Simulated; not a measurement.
# Mo4S8Al, r2SCAN: a self-consistent calculation at fixed positions

Program: an electronic-structure code (development build), plane waves with its own PAW datasets. The cell matches entry 8104195 of the Crystallography Open Database, at 0.977 times its volume per atom.

## Input

Lengths are in Å, energies in eV and positions fractional. Keys for the starting density, mixing and convergence are left out.

```yaml
crystal:
  lattice:
    - [6.79638753, 0.0, 0.0]
    - [3.35969744, 5.90789628, 0.0]
    - [3.35969744, 1.95437317, 5.57528008]
  atoms:
    - { symbol: Mo, position: [0.399, 0.399, 0.399] }
    - { symbol: S, position: [0.636, 0.636, 0.636] }
    - { symbol: S, position: [0.64, 0.64, 0.097] }
    - { symbol: S, position: [0.097, 0.64, 0.64] }
    - { symbol: S, position: [0.64, 0.097, 0.64] }
    - { symbol: Al, position: [0.0, 0.0, 0.0] }
    - { symbol: S, position: [0.144, 0.144, 0.606] }
    - { symbol: S, position: [0.606, 0.144, 0.144] }
    - { symbol: S, position: [0.144, 0.606, 0.144] }
    - { symbol: S, position: [0.136, 0.136, 0.136] }
    - { symbol: Mo, position: [0.399, 0.399, 0.814] }
    - { symbol: Mo, position: [0.814, 0.399, 0.399] }
    - { symbol: Mo, position: [0.399, 0.814, 0.399] }
kpoints:
  mp_grid: { grid: [3, 3, 3], shift: [0.5, 0.5, 0.5] }
magnetization:
  spin_polarized: false
scf:
  occupations: { method: fermi_dirac, width: 0.0194 }
  lower_state_search: "off"
hamiltonian:
  pseudopotentials: { kind: paw }
  xc: r2scan
basis:
  ecutwfc: 500
```

## Result

- Free energy: -27669.8298 eV per cell, -2128.4484 eV per atom (its zero depends on the PAW datasets)
- Energy extrapolated to zero smearing: -27669.8196 eV per cell
- Valence electrons: 107
- k-points at the start of the run: 6
- Spin: not polarised

Electrons near each atom are the smooth valence density's integral over a sphere (radii in Å: Mo 1.40, S 1.32, Al 1.40). The spheres may overlap, only waves up to 11 Å⁻¹ are summed, and the values aren't ionic charges.

| Atom | Electrons |
|---|---|
| Mo 1 | 13.01 |
| S 2 | 5.66 |
| S 3 | 5.61 |
| S 4 | 5.61 |
| S 5 | 5.61 |
| Al 6 | 2.67 |
| S 7 | 5.57 |
| S 8 | 5.57 |
| S 9 | 5.57 |
| S 10 | 5.54 |
| Mo 11 | 12.93 |
| Mo 12 | 12.93 |
| Mo 13 | 12.93 |

Long-wave Fourier components of the smooth valence density, as the integral over the cell of the density times exp(-iG·r), in electrons:

| h k l | d, Å | Re | Im |
|---|---|---|---|
| 0 1 0 | 5.575 | -21.6 | -9.78 |
| 0 0 1 | 5.575 | -21.6 | -9.78 |
| 1 0 0 | 5.575 | -21.6 | -9.78 |
| 1 1 1 | 5.534 | -19.8 | 10.2 |
| 1 1 0 | 4.819 | 9.31 | -0.16 |
| 0 1 1 | 4.819 | 9.31 | -0.16 |
| 1 0 1 | 4.819 | 9.31 | -0.16 |
| 0 1 -1 | 3.417 | 3.56 | 0.00 |
| 1 -1 0 | 3.417 | 3.56 | 0.00 |
| 1 0 -1 | 3.417 | 3.56 | 0.00 |
| 1 2 1 | 3.398 | 3.21 | -1.14 |
| 1 1 2 | 3.398 | 3.21 | -1.14 |
| 2 1 1 | 3.398 | 3.21 | -1.14 |
| 1 1 -1 | 2.914 | 7.65 | 10.3 |

This state isn't known to be the ground state.
